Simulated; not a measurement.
# F6CoSn, r2SCAN +U: a self-consistent calculation at fixed positions

Program: an electronic-structure code (development build), plane waves with its own PAW datasets. The cell is strained, with displaced atoms. It was generated, and needn't be a real material.

## Input

Lengths are in Å, energies in eV and positions fractional. Keys for the starting density, mixing and convergence are left out.

```yaml
crystal:
  lattice:
    - [5.40972, -0.022102, -0.027933]
    - [-2.724001, 4.676507, 0.037173]
    - [-0.012135, -3.086417, 4.737601]
  atoms:
    - { symbol: F, position: [0.424601, 0.254613, 0.243705] }
    - { symbol: F, position: [0.062737, 0.434979, 0.270101] }
    - { symbol: F, position: [0.801388, 0.804553, 0.226467] }
    - { symbol: F, position: [0.615441, 0.785375, 0.76641] }
    - { symbol: F, position: [0.995489, 0.596988, 0.758091] }
    - { symbol: F, position: [0.190861, 0.158156, 0.772174] }
    - { symbol: Co, position: [0.492585, 0.977822, 0.487857] }
    - { symbol: Sn, position: [0.034061, 0.026532, 0.013922] }
kpoints:
  mp_grid: { grid: [4, 5, 4], shift: [0.5, 0.5, 0.5] }
magnetization:
  spin_polarized: true
scf:
  occupations: { method: fermi_dirac, width: 0.0296 }
hamiltonian:
  pseudopotentials: { kind: paw }
  xc: r2scan
  hubbard:
    projectors: all-electron-ortho-atomic
    sites: [{ species: Co, l: d, u_eff: 1.49 }]
basis:
  ecutwfc: 500
```

## Result

- Free energy: -16028.0628 eV per cell, -2003.5079 eV per atom (its zero depends on the PAW datasets)
- Energy extrapolated to zero smearing: -16028.0628 eV per cell
- Valence electrons: 73
- k-points at the start of the run: 40
- Spin: collinear
- Total spin moment of the cell: about 3.0 μB

Electrons near each atom are the smooth valence density's integral over a sphere (radii in Å: F 0.96, Co 1.39, Sn 1.40). The spheres may overlap, only waves up to 11 Å⁻¹ are summed, and the values aren't ionic charges. The spin moments are the program's own, from other spheres that don't overlap.

| Atom | Electrons | Spin moment, μB |
|---|---|---|
| F 1 | 6.77 | 0.01 |
| F 2 | 6.76 | 0.02 |
| F 3 | 6.69 | 0.02 |
| F 4 | 6.71 | 0.02 |
| F 5 | 6.73 | 0.01 |
| F 6 | 6.80 | 0.01 |
| Co 7 | 15.17 | 2.77 |
| Sn 8 | 13.19 | 0.00 |

Eigenvalues of the Hubbard occupation matrices (spin up; spin down):

- Co 7 3d: 1.00 1.00 1.00 1.00 1.00; 0.01 0.05 0.05 1.00 1.00

Long-wave Fourier components of the smooth valence density, as the integral over the cell of the density times exp(-iG·r), in electrons:

| h k l | d, Å | Re | Im |
|---|---|---|---|
| 0 0 1 | 4.753 | -1.54 | -1.93 |
| 1 -1 0 | 4.479 | 5.44 | 0.45 |
| 1 0 0 | 4.427 | 2.05 | -3.62 |
| 0 1 -1 | 4.421 | 5.00 | -4.12 |
| 0 1 0 | 3.921 | 18.7 | 1.94 |
| 1 0 -1 | 3.910 | 20.3 | -2.62 |
| 1 -1 1 | 3.897 | 24.0 | -2.91 |
| 1 -1 -1 | 2.859 | 22.8 | -1.51 |
| 1 0 1 | 2.827 | 20.5 | 1.25 |
| 0 1 -2 | 2.819 | 21.7 | -0.22 |
| 1 -2 1 | 2.706 | 6.15 | 1.12 |
| 2 -1 0 | 2.705 | 6.08 | 0.14 |
| 1 1 -1 | 2.687 | 5.41 | -0.85 |
| 0 1 1 | 2.444 | -8.99 | -0.67 |

This state isn't known to be the ground state.
